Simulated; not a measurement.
# Sr4Ga15, r2SCAN: a self-consistent calculation at fixed positions

Program: an electronic-structure code (development build), plane waves with its own PAW datasets. The cell is a crystal's, with a point defect. It was generated, and needn't be a real material.

## Input

Lengths are in Å, energies in eV and positions fractional. Keys for the starting density, mixing and convergence are left out.

```yaml
crystal:
  lattice:
    - [2.320227, 2.161588, 5.475527]
    - [6.539702, -2.144026, -5.308317]
    - [2.1273, 6.422667, -5.369823]
  atoms:
    - { symbol: Sr, position: [0.968102, 0.981801, 0.976718] }
    - { symbol: Sr, position: [0.487009, 0.480199, 0.007492] }
    - { symbol: Sr, position: [0.770796, 0.249715, 0.50987] }
    - { symbol: Sr, position: [0.23189, 0.740531, 0.518208] }
    - { symbol: Ga, position: [0.169535, 0.056028, 0.636473] }
    - { symbol: Ga, position: [0.968838, 0.311486, 0.127692] }
    - { symbol: Ga, position: [0.429003, 0.823259, 0.128058] }
    - { symbol: Ga, position: [0.552721, 0.183488, 0.888258] }
    - { symbol: Ga, position: [0.050132, 0.674048, 0.873926] }
    - { symbol: Ga, position: [0.293876, 0.427011, 0.402622] }
    - { symbol: Ga, position: [0.838144, 0.953787, 0.370068] }
    - { symbol: Ga, position: [0.240132, 0.17621, 0.31878] }
    - { symbol: Ga, position: [0.713694, 0.621618, 0.313241] }
    - { symbol: Ga, position: [0.950393, 0.414623, 0.798551] }
    - { symbol: Ga, position: [0.488457, 0.91042, 0.786594] }
    - { symbol: Ga, position: [0.483219, 0.063434, 0.209066] }
    - { symbol: Ga, position: [0.036663, 0.61698, 0.166023] }
    - { symbol: Ga, position: [0.265304, 0.34899, 0.687421] }
    - { symbol: Ga, position: [0.762683, 0.85864, 0.677442] }
kpoints:
  mp_grid: { grid: [3, 3, 3], shift: [0.5, 0.0, 0.5] }
magnetization:
  spin_polarized: false
scf:
  occupations: { method: fermi_dirac, width: 0.0137 }
  lower_state_search: "off"
hamiltonian:
  pseudopotentials: { kind: paw }
  xc: r2scan
basis:
  ecutwfc: 500
```

## Result

- Free energy: -71080.9590 eV per cell, -3741.1031 eV per atom (its zero depends on the PAW datasets)
- Energy extrapolated to zero smearing: -71080.9568 eV per cell
- Valence electrons: 235
- k-points at the start of the run: 14
- Spin: not polarised

Electrons near each atom are the smooth valence density's integral over a sphere (radii in Å: Sr 1.40, Ga 1.40). The spheres may overlap, only waves up to 11 Å⁻¹ are summed, and the values aren't ionic charges.

| Atom | Electrons |
|---|---|
| Sr 1 | 8.06 |
| Sr 2 | 8.05 |
| Sr 3 | 8.12 |
| Sr 4 | 8.06 |
| Ga 5 | 12.16 |
| Ga 6 | 12.08 |
| Ga 7 | 12.07 |
| Ga 8 | 12.01 |
| Ga 9 | 12.13 |
| Ga 10 | 12.19 |
| Ga 11 | 12.02 |
| Ga 12 | 12.30 |
| Ga 13 | 11.94 |
| Ga 14 | 12.09 |
| Ga 15 | 12.16 |
| Ga 16 | 12.20 |
| Ga 17 | 12.23 |
| Ga 18 | 12.20 |
| Ga 19 | 12.19 |

Long-wave Fourier components of the smooth valence density, as its integral over the cell times exp(-iG·r), in electrons:

| h k l | d, Å | Re | Im |
|---|---|---|---|
| 0 0 1 | 7.962 | 4.24 | -4.18 |
| 0 1 0 | 7.689 | 11.1 | -6.06 |
| 0 1 1 | 6.819 | -5.73 | 13.8 |
| 1 0 0 | 5.941 | 8.50 | -14.5 |
| 1 -1 0 | 5.543 | -8.19 | 8.10 |
| 1 -1 -1 | 5.425 | -39.9 | -3.58 |
| 1 0 -1 | 4.942 | -3.76 | 1.68 |
| 0 1 -1 | 4.774 | -8.81 | 0.08 |
| 1 0 1 | 4.599 | -2.04 | 12.0 |
| 0 1 2 | 4.165 | -2.71 | -11.1 |
| 1 1 0 | 4.154 | -39.6 | 11.1 |
| 1 -2 -1 | 4.054 | -10.2 | -13.8 |
| 0 2 1 | 4.047 | -35.5 | -8.56 |
| 1 -1 1 | 3.994 | -38.8 | -16.6 |

This state isn't known to be the ground state.
